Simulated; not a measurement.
# V2Cl6, PBEsol: a self-consistent calculation at fixed positions

Program: an electronic-structure code (development build), plane waves with its own PAW datasets. The cell is a known structure type with other elements put in, at an estimated volume. It was generated, and needn't be a real material.

## Input

Lengths are in Å, energies in eV and positions fractional. Keys for the starting density, mixing and convergence are left out.

```yaml
crystal:
  lattice:
    - [5.9899479, 0.0, 0.0]
    - [-2.99497345, 5.18744801, 0.0]
    - [-2.99497345, 1.72914531, 5.67027818]
  atoms:
    - { symbol: V, position: [0.0, 0.0, 0.0], spin: 2, spin_axis: [-0.68467, -0.55001, -0.47824] }
    - { symbol: V, position: [0.5, 0.5, 0.5], spin: 2, spin_axis: [-0.56538, 0.68917, -0.4532] }
    - { symbol: Cl, position: [0.91, 0.75, 0.75] }
    - { symbol: Cl, position: [0.25, 0.41, 0.75] }
    - { symbol: Cl, position: [0.59, 0.09, 0.75] }
    - { symbol: Cl, position: [0.09, 0.25, 0.25] }
    - { symbol: Cl, position: [0.75, 0.59, 0.25] }
    - { symbol: Cl, position: [0.41, 0.91, 0.25] }
kpoints:
  mp_grid: { grid: [4, 4, 3], shift: [0.5, 0.5, 0.5] }
magnetization:
  noncollinear: true
  spin_orbit: false
scf:
  occupations: { method: fermi_dirac }
hamiltonian:
  pseudopotentials: { kind: paw }
  xc: pbesol
basis:
  ecutwfc: 420
```

## Result

- Free energy: -12144.5344 eV per cell, -1518.0668 eV per atom (its zero depends on the PAW datasets)
- Energy extrapolated to zero smearing: -12144.4367 eV per cell
- Valence electrons: 68
- k-points at the start of the run: 16
- Spin: spinor wavefunctions
- Total spin moment of the cell: about (-3.2, 0.4, -2.4) μB

Electrons near each atom are the smooth valence density's integral over a sphere (radii in Å: V 1.40, Cl 1.28). The spheres may overlap, only waves up to 11 Å⁻¹ are summed, and the values aren't ionic charges. The spin moments are the program's own, under a smooth weight round each atom that overlaps its neighbours', so an atom can show some of a neighbour's spin and they needn't add up to the total.

| Atom | Electrons | Spin moment (x, y, z), μB |
|---|---|---|
| V 1 | 11.97 | -1.40, 0.16, -1.04 |
| V 2 | 11.97 | -1.40, 0.15, -1.04 |
| Cl 3 | 6.19 | 0.00, 0.00, 0.00 |
| Cl 4 | 6.19 | 0.00, 0.00, 0.00 |
| Cl 5 | 6.19 | 0.00, 0.00, 0.00 |
| Cl 6 | 6.19 | 0.00, 0.00, 0.00 |
| Cl 7 | 6.19 | 0.00, 0.00, 0.00 |
| Cl 8 | 6.19 | 0.00, 0.00, 0.00 |

Long-wave Fourier components of the smooth valence density, as the integral over the cell of the density times exp(-iG·r), in electrons:

| h k l | d, Å | Re | Im |
|---|---|---|---|
| 0 1 1 | 4.429 | 20.9 | 0.00 |
| 1 0 -1 | 4.429 | 20.9 | 0.00 |
| 1 -1 0 | 4.429 | 20.9 | 0.00 |
| 0 1 -1 | 3.289 | 16.8 | 0.00 |
| 1 0 1 | 3.289 | 16.8 | 0.00 |
| 1 -1 -2 | 3.289 | 16.8 | 0.00 |
| 1 1 0 | 2.995 | 6.10 | 0.00 |
| 1 -2 -1 | 2.995 | 6.10 | 0.00 |
| 2 -1 -1 | 2.995 | 6.10 | 0.00 |
| 0 0 2 | 2.835 | -3.28 | 0.00 |
| 1 1 -1 | 2.648 | 14.7 | 0.00 |
| 1 -2 0 | 2.648 | -14.7 | 0.00 |
| 1 1 1 | 2.648 | -14.7 | 0.00 |
| 1 -2 -2 | 2.648 | 14.7 | 0.00 |

This state isn't known to be the ground state.
